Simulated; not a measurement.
# Eu2Se8K2P2, PBE: a self-consistent calculation at fixed positions

Program: an electronic-structure code (development build), plane waves with its own PAW datasets. The cell is a slab in vacuum. It was generated, and needn't be a real material.

## Input

Lengths are in Å, energies in eV and positions fractional. Keys for the starting density, mixing and convergence are left out.

```yaml
crystal:
  lattice:
    - [9.82864, 0.0, 0.0]
    - [1.514359, 8.964803, 0.0]
    - [0.0, 0.0, 17.202774]
  atoms:
    - { symbol: Eu, position: [0.888478, 0.457342, 0.218443] }
    - { symbol: Eu, position: [0.362508, 0.35033, 0.228423] }
    - { symbol: Se, position: [0.176752, 0.83177, 0.040858] }
    - { symbol: Se, position: [0.534803, 0.105632, 0.127914] }
    - { symbol: Se, position: [0.160094, 0.423183, 0.052104] }
    - { symbol: Se, position: [0.553999, 0.50225, 0.118298] }
    - { symbol: Se, position: [0.858173, 0.224464, 0.085266] }
    - { symbol: Se, position: [0.131036, 0.645098, 0.227747] }
    - { symbol: Se, position: [0.857416, 0.706648, 0.085457] }
    - { symbol: Se, position: [0.134862, 0.1551, 0.220538] }
    - { symbol: K, position: [0.872749, 0.96287, 0.232781] }
    - { symbol: K, position: [0.393359, 0.834739, 0.216852] }
    - { symbol: P, position: [0.078176, 0.646932, 0.101451] }
    - { symbol: P, position: [0.631789, 0.270601, 0.072676] }
kpoints:
  mp_grid: { grid: [2, 2, 1], shift: [0.0, 0.0, 0.0] }
magnetization:
  spin_polarized: false
scf:
  occupations: { method: fermi_dirac }
  lower_state_search: "off"
hamiltonian:
  pseudopotentials: { kind: paw }
  xc: pbe
basis:
  ecutwfc: 420
```

## Result

- Free energy: -65866.2086 eV per cell, -4704.7292 eV per atom (its zero depends on the PAW datasets)
- Energy extrapolated to zero smearing: -65865.2064 eV per cell
- Valence electrons: 190
- k-points at the start of the run: 4
- Spin: not polarised

Electrons near each atom are the smooth valence density's integral over a sphere (radii in Å: Eu 1.40, Se 1.40, K 1.40, P 1.39). The spheres may overlap, only waves up to 11 Å⁻¹ are summed, and the values aren't ionic charges.

| Atom | Electrons |
|---|---|
| Eu 1 | 14.64 |
| Eu 2 | 14.65 |
| Se 3 | 14.86 |
| Se 4 | 15.14 |
| Se 5 | 14.93 |
| Se 6 | 14.99 |
| Se 7 | 15.01 |
| Se 8 | 15.11 |
| Se 9 | 15.06 |
| Se 10 | 14.83 |
| K 11 | 7.79 |
| K 12 | 7.79 |
| P 13 | 5.00 |
| P 14 | 4.83 |

Long-wave Fourier components of the smooth valence density, as the integral over the cell of the density times exp(-iG·r), in electrons:

| h k l | d, Å | Re | Im |
|---|---|---|---|
| 0 0 1 | 17.203 | 102 | -133 |
| 1 0 0 | 9.691 | 27.8 | -17.3 |
| 0 1 0 | 8.965 | -26.8 | -12.7 |
| 0 0 2 | 8.601 | -28.7 | -107 |
| 1 0 1 | 8.444 | 0.66 | -17.4 |
| 1 0 -1 | 8.444 | 26.7 | 14.7 |
| 0 1 1 | 7.950 | -28.2 | 15.8 |
| 0 1 -1 | 7.950 | -0.82 | -21.9 |
| 1 1 0 | 7.206 | 0.45 | 19.1 |
| 1 1 1 | 6.647 | 16.9 | 17.2 |
| 1 1 -1 | 6.647 | -5.13 | 7.52 |
| 1 0 2 | 6.433 | 7.46 | 9.15 |
| 1 0 -2 | 6.433 | -8.04 | 16.7 |
| 0 1 2 | 6.207 | -6.13 | 27.2 |

This state isn't known to be the ground state. Spin polarisation was switched off, and a magnetic state may lie much lower.
